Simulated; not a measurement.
# Pt4Hg2Se6, PBE: a self-consistent calculation at fixed positions

Program: an electronic-structure code (development build), plane waves with its own PAW datasets. The cell matches entry 9016399 of the Crystallography Open Database, at 1.029 times its volume per atom.

## Input

Lengths are in Å, energies in eV and positions fractional. Keys for the starting density, mixing and convergence are left out.

```yaml
crystal:
  lattice:
    - [7.418008, 0.0, 0.0]
    - [0.0, 7.418008, 0.0]
    - [0.0, 0.0, 5.346171]
  atoms:
    - { symbol: Pt, position: [0.0, 0.0, 0.0] }
    - { symbol: Pt, position: [0.5, 0.0, 0.0] }
    - { symbol: Pt, position: [0.0, 0.5, 0.0] }
    - { symbol: Pt, position: [0.5, 0.5, 0.0] }
    - { symbol: Hg, position: [0.33333, 0.66667, 0.3507] }
    - { symbol: Hg, position: [0.66667, 0.33333, 0.6493] }
    - { symbol: Se, position: [0.8196, 0.1804, 0.2492] }
    - { symbol: Se, position: [0.8196, 0.6392, 0.2492] }
    - { symbol: Se, position: [0.3608, 0.1804, 0.2492] }
    - { symbol: Se, position: [0.1804, 0.8196, 0.7508] }
    - { symbol: Se, position: [0.6392, 0.8196, 0.7508] }
    - { symbol: Se, position: [0.1804, 0.3608, 0.7508] }
kpoints:
  mp_grid: { grid: [3, 3, 4], shift: [0.0, 0.0, 0.0] }
magnetization:
  spin_polarized: false
scf:
  occupations: { method: cold, width: 0.0203 }
  lower_state_search: "off"
hamiltonian:
  pseudopotentials: { kind: paw }
  xc: pbe
basis:
  ecutwfc: 420
```

## Result

- Free energy: -110527.4968 eV per cell, -9210.6247 eV per atom (its zero depends on the PAW datasets)
- Energy extrapolated to zero smearing: -110527.4962 eV per cell
- Valence electrons: 208
- k-points at the start of the run: 14
- Spin: not polarised

Electrons near each atom are the smooth valence density's integral over a sphere (radii in Å: Pt 1.40, Hg 1.40, Se 1.40). The spheres may overlap, only waves up to 11 Å⁻¹ are summed, and the values aren't ionic charges.

| Atom | Electrons |
|---|---|
| Pt 1 | 16.91 |
| Pt 2 | 17.32 |
| Pt 3 | 17.32 |
| Pt 4 | 16.79 |
| Hg 5 | 18.55 |
| Hg 6 | 18.55 |
| Se 7 | 14.96 |
| Se 8 | 15.16 |
| Se 9 | 15.16 |
| Se 10 | 14.96 |
| Se 11 | 15.16 |
| Se 12 | 15.16 |

Long-wave Fourier components of the smooth valence density, as the integral over the cell of the density times exp(-iG·r), in electrons:

| h k l | d, Å | Re | Im |
|---|---|---|---|
| 0 1 0 | 7.418 | -12.2 | 0.00 |
| 1 0 0 | 7.418 | -12.2 | 0.00 |
| 0 0 1 | 5.346 | 41.1 | 0.00 |
| 1 1 0 | 5.245 | 7.93 | 0.00 |
| 1 -1 0 | 5.245 | -11.1 | 0.00 |
| 0 1 1 | 4.337 | 4.03 | 0.00 |
| 0 1 -1 | 4.337 | 14.5 | 0.00 |
| 1 0 1 | 4.337 | 14.5 | 0.00 |
| 1 0 -1 | 4.337 | 4.03 | 0.00 |
| 1 1 1 | 3.744 | -17.2 | 0.00 |
| 1 1 -1 | 3.744 | -17.2 | 0.00 |
| 1 -1 1 | 3.744 | 3.34 | 0.00 |
| 1 -1 -1 | 3.744 | 13.6 | 0.00 |
| 0 2 0 | 3.709 | 1.09 | 0.00 |

This state isn't known to be the ground state.
